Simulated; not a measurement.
# Er2Sb4, r2SCAN +U: a self-consistent calculation at fixed positions

Program: an electronic-structure code (development build), plane waves with its own PAW datasets. The cell is a known structure type with other elements put in, at an estimated volume. It was generated, and needn't be a real material.

## Input

Lengths are in Å, energies in eV and positions fractional. Keys for the starting density, mixing and convergence are left out.

```yaml
crystal:
  lattice:
    - [0.0, 4.31767178, 4.31767178]
    - [4.31767178, 0.0, 4.31767178]
    - [4.31767178, 4.31767178, 0.0]
  atoms:
    - { symbol: Er, position: [0.0, 0.0, 0.0] }
    - { symbol: Er, position: [0.25, 0.25, 0.25] }
    - { symbol: Sb, position: [0.625, 0.625, 0.625] }
    - { symbol: Sb, position: [0.125, 0.625, 0.625] }
    - { symbol: Sb, position: [0.625, 0.625, 0.125] }
    - { symbol: Sb, position: [0.625, 0.125, 0.625] }
kpoints:
  mp_grid: { grid: [4, 4, 4], shift: [0.0, 0.0, 0.0] }
magnetization:
  spin_polarized: true
scf:
  occupations: { method: gaussian, width: 0.0174 }
hamiltonian:
  pseudopotentials: { kind: paw }
  xc: r2scan
  hubbard:
    projectors: all-electron-ortho-atomic
    sites: [{ species: Er, l: f, u_eff: 4.26 }]
basis:
  ecutwfc: 500
```

## Result

- Free energy: -50196.0326 eV per cell, -8366.0054 eV per atom (its zero depends on the PAW datasets)
- Energy extrapolated to zero smearing: -50196.0322 eV per cell
- Valence electrons: 104
- k-points at the start of the run: 36 (the crystal's symmetry wasn't imposed)
- Spin: collinear
- Total spin moment of the cell: about 8.8 μB

Electrons near each atom are the smooth valence density's integral over a sphere (radii in Å: Er 1.40, Sb 1.40). The spheres may overlap, only waves up to 11 Å⁻¹ are summed, and the values aren't ionic charges. The spin moments are the program's own, from other spheres that don't overlap.

| Atom | Electrons | Spin moment, μB |
|---|---|---|
| Er 1 | 19.70 | 3.79 |
| Er 2 | 19.70 | 3.79 |
| Sb 3 | 13.14 | 0.02 |
| Sb 4 | 13.14 | 0.02 |
| Sb 5 | 13.14 | 0.02 |
| Sb 6 | 13.14 | 0.02 |

Long-wave Fourier components of the smooth valence density, as its integral over the cell times exp(-iG·r), in electrons:

| h k l | d, Å | Re | Im |
|---|---|---|---|
| 0 0 1 | 4.986 | 1.24 | -1.24 |
| 0 1 0 | 4.986 | 1.24 | -1.24 |
| 1 0 0 | 4.986 | 1.24 | -1.24 |
| 1 1 1 | 4.986 | 1.24 | 1.24 |
| 0 1 -1 | 3.053 | 28.8 | 0.00 |
| 1 0 -1 | 3.053 | 28.8 | 0.00 |
| 1 1 2 | 3.053 | 28.8 | 0.00 |
| 1 2 1 | 3.053 | 28.8 | 0.00 |
| 1 -1 0 | 3.053 | 28.8 | 0.00 |
| 2 1 1 | 3.053 | 28.8 | 0.00 |
| 0 1 2 | 2.604 | 23.9 | 23.9 |
| 0 2 1 | 2.604 | 23.9 | 23.9 |
| 1 0 2 | 2.604 | 23.9 | 23.9 |
| 1 1 -1 | 2.604 | 23.9 | -23.9 |

This state isn't known to be the ground state. An open f shell has many self-consistent states, and a run often ends in a higher one.
